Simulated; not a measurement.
# ZnAuFe3Al3, BLYP: a self-consistent calculation at fixed positions

Program: an electronic-structure code (development build), plane waves with its own PAW datasets. The cell is a stack of two films. It was generated, and needn't be a real material.

## Input

Lengths are in Å, energies in eV and positions fractional. Keys for the starting density, mixing and convergence are left out.

```yaml
crystal:
  lattice:
    - [2.98954, 0.131846, -0.002751]
    - [-0.158084, -3.77067, 0.000405]
    - [-0.008983, -0.001104, 9.905943]
  atoms:
    - { symbol: Zn, position: [0.207563, 0.024566, 0.213742] }
    - { symbol: Au, position: [0.703086, 0.547384, 0.071533] }
    - { symbol: Fe, position: [0.620659, 0.14147, 0.432669] }
    - { symbol: Fe, position: [0.601214, 0.679232, 0.65539] }
    - { symbol: Fe, position: [0.582956, 0.138259, 0.872855] }
    - { symbol: Al, position: [0.059006, 0.712443, 0.426132] }
    - { symbol: Al, position: [0.057122, 0.136827, 0.655696] }
    - { symbol: Al, position: [0.067704, 0.705668, 0.868991] }
kpoints:
  mp_grid: { grid: [6, 5, 2], shift: [0.5, 0.5, 0.5] }
magnetization:
  spin_polarized: false
scf:
  occupations: { method: fermi_dirac }
  lower_state_search: "off"
hamiltonian:
  pseudopotentials: { kind: paw }
  xc: blyp
basis:
  ecutwfc: 420
```

## Result

- Free energy: -31589.3028 eV per cell, -3948.6629 eV per atom (its zero depends on the PAW datasets)
- Energy extrapolated to zero smearing: -31589.1450 eV per cell
- Valence electrons: 88
- k-points at the start of the run: 30
- Spin: not polarised

Electrons near each atom are the smooth valence density's integral over a sphere (radii in Å: Zn 1.40, Au 1.40, Fe 1.40, Al 1.40). The spheres may overlap, only waves up to 11 Å⁻¹ are summed, and the values aren't ionic charges.

| Atom | Electrons |
|---|---|
| Zn 1 | 11.34 |
| Au 2 | 18.03 |
| Fe 3 | 16.05 |
| Fe 4 | 16.08 |
| Fe 5 | 16.09 |
| Al 6 | 2.67 |
| Al 7 | 2.77 |
| Al 8 | 2.96 |

Long-wave Fourier components of the smooth valence density, as its integral over the cell times exp(-iG·r), in electrons:

| h k l | d, Å | Re | Im |
|---|---|---|---|
| 0 0 1 | 9.906 | 4.89 | 1.39 |
| 0 0 2 | 4.953 | 4.45 | -3.83 |
| 0 1 0 | 3.760 | 7.31 | -4.25 |
| 0 1 1 | 3.515 | -14.2 | -5.53 |
| 0 1 -1 | 3.515 | -2.39 | 3.99 |
| 0 0 3 | 3.302 | -3.48 | -6.45 |
| 0 1 2 | 2.995 | 17.7 | 16.2 |
| 0 1 -2 | 2.995 | -34.1 | -27.9 |
| 1 0 0 | 2.981 | -27.2 | 23.0 |
| 1 0 -1 | 2.856 | 12.2 | 12.4 |
| 1 0 1 | 2.853 | -6.30 | -10.2 |
| 1 0 -2 | 2.556 | -4.68 | 20.2 |
| 1 0 2 | 2.552 | -5.63 | 9.47 |
| 0 1 3 | 2.481 | -18.0 | 30.2 |

This state isn't known to be the ground state.
